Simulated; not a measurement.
# Os4O4B2Ir, a composed functional: a self-consistent calculation at fixed positions

Program: an electronic-structure code (development build), plane waves with its own PAW datasets. The cell is a stack of two films. It was generated, and needn't be a real material.

## Input

Lengths are in Å, energies in eV and positions fractional. Keys for the starting density, mixing and convergence are left out.

```yaml
crystal:
  lattice:
    - [3.40343, -0.015904, -0.011367]
    - [0.019213, -4.055286, -0.050038]
    - [-0.03058, 0.111429, 9.140528]
  atoms:
    - { symbol: Os, position: [0.33074, 0.530107, 0.221637] }
    - { symbol: Os, position: [0.872038, 0.000867, 0.458327] }
    - { symbol: O, position: [0.313898, 0.805127, 0.366161] }
    - { symbol: O, position: [0.814295, 0.362494, 0.311054] }
    - { symbol: O, position: [0.30438, 0.205493, 0.062486] }
    - { symbol: O, position: [0.819947, 0.704565, 0.113811] }
    - { symbol: B, position: [0.669771, 0.818903, 0.838596] }
    - { symbol: B, position: [0.626754, 0.789103, 0.607392] }
    - { symbol: Ir, position: [0.171331, 0.303849, 0.723499] }
    - { symbol: Os, position: [0.673741, 0.320992, 0.947723] }
    - { symbol: Os, position: [0.140633, 0.819671, 0.9524] }
kpoints:
  mp_grid: { grid: [5, 5, 2], shift: [0.5, 0.5, 0.0] }
magnetization:
  spin_polarized: false
scf:
  occupations: { method: fermi_dirac, width: 0.0199 }
  lower_state_search: "off"
hamiltonian:
  pseudopotentials: { kind: paw }
  xc: { exchange: b88, correlation: pbe }
basis:
  ecutwfc: 420
```

## Result

- Free energy: -60237.9646 eV per cell, -5476.1786 eV per atom (its zero depends on the PAW datasets)
- Energy extrapolated to zero smearing: -60237.9586 eV per cell
- Valence electrons: 111
- k-points at the start of the run: 26
- Spin: not polarised

Electrons near each atom are the smooth valence density's integral over a sphere (radii in Å: Os 1.40, O 0.95, B 1.15, Ir 1.40). The spheres may overlap, only waves up to 11 Å⁻¹ are summed, and the values aren't ionic charges.

| Atom | Electrons |
|---|---|
| Os 1 | 16.00 |
| Os 2 | 15.27 |
| O 3 | 5.98 |
| O 4 | 5.77 |
| O 5 | 6.10 |
| O 6 | 5.84 |
| B 7 | 3.40 |
| B 8 | 2.90 |
| Ir 9 | 15.72 |
| Os 10 | 15.94 |
| Os 11 | 15.94 |

Long-wave Fourier components of the smooth valence density, as its integral over the cell times exp(-iG·r), in electrons:

| h k l | d, Å | Re | Im |
|---|---|---|---|
| 0 0 1 | 9.138 | 16.9 | -5.16 |
| 0 0 2 | 4.569 | 6.07 | 11.8 |
| 0 1 0 | 4.054 | -4.28 | -5.08 |
| 0 1 -1 | 3.740 | -23.5 | -7.13 |
| 0 1 1 | 3.673 | 0.72 | 6.02 |
| 1 0 0 | 3.403 | 7.80 | -7.61 |
| 1 0 -1 | 3.196 | -7.75 | -11.4 |
| 1 0 1 | 3.183 | -3.32 | 0.47 |
| 0 1 -2 | 3.070 | 24.7 | -1.42 |
| 0 0 3 | 3.046 | 10.2 | 0.59 |
| 0 1 2 | 2.996 | 19.1 | 15.3 |
| 1 0 -2 | 2.738 | 11.3 | 12.8 |
| 1 0 2 | 2.721 | -2.64 | 17.5 |
| 1 1 0 | 2.619 | 12.0 | 6.53 |

This state isn't known to be the ground state.
